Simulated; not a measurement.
# Pb6Au2, PBE0: a self-consistent calculation at fixed positions

Program: an electronic-structure code (development build), plane waves with its own PAW datasets. The cell is a known structure type with other elements put in, then strained and with its atoms displaced. It was generated, and needn't be a real material.

## Input

Lengths are in Å, energies in eV and positions fractional. Keys for the starting density, mixing and convergence are left out.

```yaml
crystal:
  lattice:
    - [4.570154, -0.013634, -0.009113]
    - [-0.013634, 4.553405, 0.010517]
    - [-0.019524, 0.02253, 9.702516]
  atoms:
    - { symbol: Pb, position: [0.243415, 0.235231, 0.826035] }
    - { symbol: Pb, position: [0.793688, 0.745292, 0.180605] }
    - { symbol: Pb, position: [0.742934, 0.772178, 0.786426] }
    - { symbol: Pb, position: [0.245899, 0.261598, 0.213137] }
    - { symbol: Pb, position: [0.781199, 0.289183, 0.477431] }
    - { symbol: Pb, position: [0.254379, 0.769481, 0.486087] }
    - { symbol: Au, position: [0.683078, 0.23046, 0.983326] }
    - { symbol: Au, position: [0.220033, 0.730728, 0.010051] }
kpoints:
  mp_grid: { grid: [3, 3, 1], shift: [0, 0, 0] }
magnetization:
  spin_polarized: false
scf:
  occupations: { method: fermi_dirac }
hamiltonian:
  pseudopotentials: { kind: paw }
  xc: pbe0
basis:
  ecutwfc: 420
```

## Result

The hybrid ran on the mesh above. Its free energy and density were then corrected to a 4×4×2 mesh, by adding the change that a PBE run showed between the two meshes.

- Free energy: -97738.8142 eV per cell, -12217.3518 eV per atom (its zero depends on the PAW datasets)
- Valence electrons: 122
- k-points at the start of the run: 5
- Spin: not polarised

Electrons near each atom are the smooth valence density's integral over a sphere (radii in Å: Pb 1.40, Au 1.40). The spheres may overlap, only waves up to 11 Å⁻¹ are summed, and the values aren't ionic charges.

| Atom | Electrons |
|---|---|
| Pb 1 | 12.19 |
| Pb 2 | 12.16 |
| Pb 3 | 12.02 |
| Pb 4 | 12.06 |
| Pb 5 | 11.97 |
| Pb 6 | 11.98 |
| Au 7 | 18.03 |
| Au 8 | 18.02 |

Long-wave Fourier components of the smooth valence density, as its integral over the cell times exp(-iG·r), in electrons:

| h k l | d, Å | Re | Im |
|---|---|---|---|
| 0 0 1 | 9.702 | 27.5 | -2.46 |
| 0 0 2 | 4.851 | 19.4 | 6.61 |
| 1 0 0 | 4.570 | 1.39 | -1.64 |
| 0 1 0 | 4.553 | 0.11 | 0.21 |
| 1 0 -1 | 4.141 | 0.03 | 2.35 |
| 0 1 1 | 4.129 | 2.19 | 2.96 |
| 1 0 1 | 4.128 | -7.09 | -5.07 |
| 0 1 -1 | 4.115 | 1.04 | -4.20 |
| 1 0 -2 | 3.333 | -3.52 | 0.91 |
| 0 1 2 | 3.328 | 9.10 | 1.78 |
| 1 0 2 | 3.320 | -2.29 | -4.40 |
| 0 1 -2 | 3.312 | -12.5 | -1.66 |
| 1 -1 0 | 3.235 | -8.68 | -6.25 |
| 0 0 3 | 3.234 | -16.9 | -2.95 |

This state isn't known to be the ground state.
